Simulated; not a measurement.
# Dy2N2, r2SCAN +U: a self-consistent calculation at fixed positions

Program: an electronic-structure code (development build), plane waves with its own PAW datasets. The cell is a known structure type with other elements put in, at an estimated volume. It was generated, and needn't be a real material.

## Input

Lengths are in Å, energies in eV and positions fractional. Keys for the starting density, mixing and convergence are left out.

```yaml
crystal:
  lattice:
    - [4.77386436, 2.38693218, 2.38693218]
    - [2.38693218, 4.77386436, 2.38693218]
    - [2.38693218, 2.38693218, 4.77386436]
  symmetry: { detect: false, time_reversal: true }
  atoms:
    - { symbol: Dy, position: [0.0, 0.0, 0.0], spin: 5.0 }
    - { symbol: Dy, position: [0.5, 0.5, 0.5], spin: 5.0 }
    - { symbol: "N", position: [0.25, 0.25, 0.25] }
    - { symbol: "N", position: [0.75, 0.75, 0.75] }
kpoints:
  mp_grid: { grid: [6, 6, 6], shift: [0.5, 0.5, 0.5] }
magnetization:
  spin_polarized: true
scf:
  occupations: { method: gaussian, width: 0.0225 }
hamiltonian:
  pseudopotentials: { kind: paw }
  xc: r2scan
  hubbard:
    projectors: all-electron-ortho-atomic
    sites: [{ species: Dy, l: f, u_eff: 5.18 }]
basis:
  ecutwfc: 500
```

## Result

- Free energy: -22012.7767 eV per cell, -5503.1942 eV per atom (its zero depends on the PAW datasets)
- Energy extrapolated to zero smearing: -22012.7767 eV per cell
- Valence electrons: 50
- k-points at the start of the run: 108
- Spin: collinear
- Total spin moment of the cell: about 10.0 μB

Electrons near each atom are the smooth valence density's integral over a sphere (radii in Å: Dy 1.40, N 1.02). The spheres may overlap, only waves up to 11 Å⁻¹ are summed, and the values aren't ionic charges. The spin moments are the program's own, from other spheres that don't overlap.

| Atom | Electrons | Spin moment, μB |
|---|---|---|
| Dy 1 | 18.01 | 4.97 |
| Dy 2 | 18.01 | 4.97 |
| N 3 | 4.96 | -0.09 |
| N 4 | 4.96 | -0.09 |

Long-wave Fourier components of the smooth valence density, as its integral over the cell times exp(-iG·r), in electrons:

| h k l | d, Å | Re | Im |
|---|---|---|---|
| 2 2 2 | 2.756 | 16.9 | 0.00 |
| 0 1 1 | 2.756 | 17.0 | 0.00 |
| 1 0 1 | 2.756 | 16.9 | 0.00 |
| 1 1 0 | 2.756 | 16.9 | 0.00 |
| 1 1 2 | 2.387 | 26.4 | 0.00 |
| 1 2 1 | 2.387 | 26.4 | 0.00 |
| 2 1 1 | 2.387 | 26.4 | 0.00 |
| 2 3 3 | 1.688 | 16.1 | 0.00 |
| 3 2 3 | 1.688 | 16.1 | 0.00 |
| 3 3 2 | 1.688 | 16.1 | 0.00 |
| 0 1 -1 | 1.688 | 16.1 | 0.00 |
| 1 0 -1 | 1.688 | 16.1 | 0.00 |
| 1 -1 0 | 1.688 | 16.1 | 0.00 |
| 0 0 2 | 1.439 | 8.17 | 0.00 |

This state isn't known to be the ground state. An open f shell has many self-consistent states, and a run often ends in a higher one.
